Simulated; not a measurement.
# Rh3Sb, HSE06: a self-consistent calculation at fixed positions

Program: an electronic-structure code (development build), plane waves with its own PAW datasets. The cell is a known structure type with other elements put in, at an estimated volume. It was generated, and needn't be a real material.

## Input

Lengths are in Å, energies in eV and positions fractional. Keys for the starting density, mixing and convergence are left out.

```yaml
crystal:
  lattice:
    - [3.94982169, 0.0, 0.0]
    - [0.0, 3.94982169, 0.0]
    - [0.0, 0.0, 3.94982169]
  atoms:
    - { symbol: Rh, position: [0.5, 0.5, 0.0] }
    - { symbol: Rh, position: [0.0, 0.5, 0.5] }
    - { symbol: Rh, position: [0.5, 0.0, 0.5] }
    - { symbol: Sb, position: [0.0, 0.0, 0.0] }
kpoints:
  mp_grid: { grid: [3, 3, 3], shift: [0, 0, 0] }
magnetization:
  spin_polarized: false
scf:
  occupations: { method: methfessel_paxton, width: 0.0361 }
hamiltonian:
  pseudopotentials: { kind: paw }
  xc: hse06
basis:
  ecutwfc: 420
```

## Result

The hybrid ran on the mesh above. Its free energy and density were then corrected to a 5×5×5 mesh, by adding the change that a PBE run showed between the two meshes.

- Free energy: -25704.5056 eV per cell, -6426.1264 eV per atom (its zero depends on the PAW datasets)
- Valence electrons: 66
- k-points at the start of the run: 4
- Spin: not polarised

Electrons near each atom are the smooth valence density's integral over a sphere (radii in Å: Rh 1.40, Sb 1.40). The spheres may overlap, only waves up to 11 Å⁻¹ are summed, and the values aren't ionic charges.

| Atom | Electrons |
|---|---|
| Rh 1 | 16.38 |
| Rh 2 | 16.38 |
| Rh 3 | 16.38 |
| Sb 4 | 13.21 |

Long-wave Fourier components of the smooth valence density, as its integral over the cell times exp(-iG·r), in electrons:

| h k l | d, Å | Re | Im |
|---|---|---|---|
| 0 0 1 | 3.950 | -2.24 | 0.00 |
| 0 1 0 | 3.950 | -2.24 | 0.00 |
| 1 0 0 | 3.950 | -2.24 | 0.00 |
| 0 1 1 | 2.793 | -1.78 | 0.00 |
| 0 1 -1 | 2.793 | -1.78 | 0.00 |
| 1 0 1 | 2.793 | -1.78 | 0.00 |
| 1 0 -1 | 2.793 | -1.78 | 0.00 |
| 1 1 0 | 2.793 | -1.78 | 0.00 |
| 1 -1 0 | 2.793 | -1.78 | 0.00 |
| 1 1 1 | 2.280 | 30.8 | 0.00 |
| 1 1 -1 | 2.280 | 30.8 | 0.00 |
| 1 -1 1 | 2.280 | 30.8 | 0.00 |
| 1 -1 -1 | 2.280 | 30.8 | 0.00 |
| 0 0 2 | 1.975 | 25.4 | 0.00 |

This state isn't known to be the ground state.
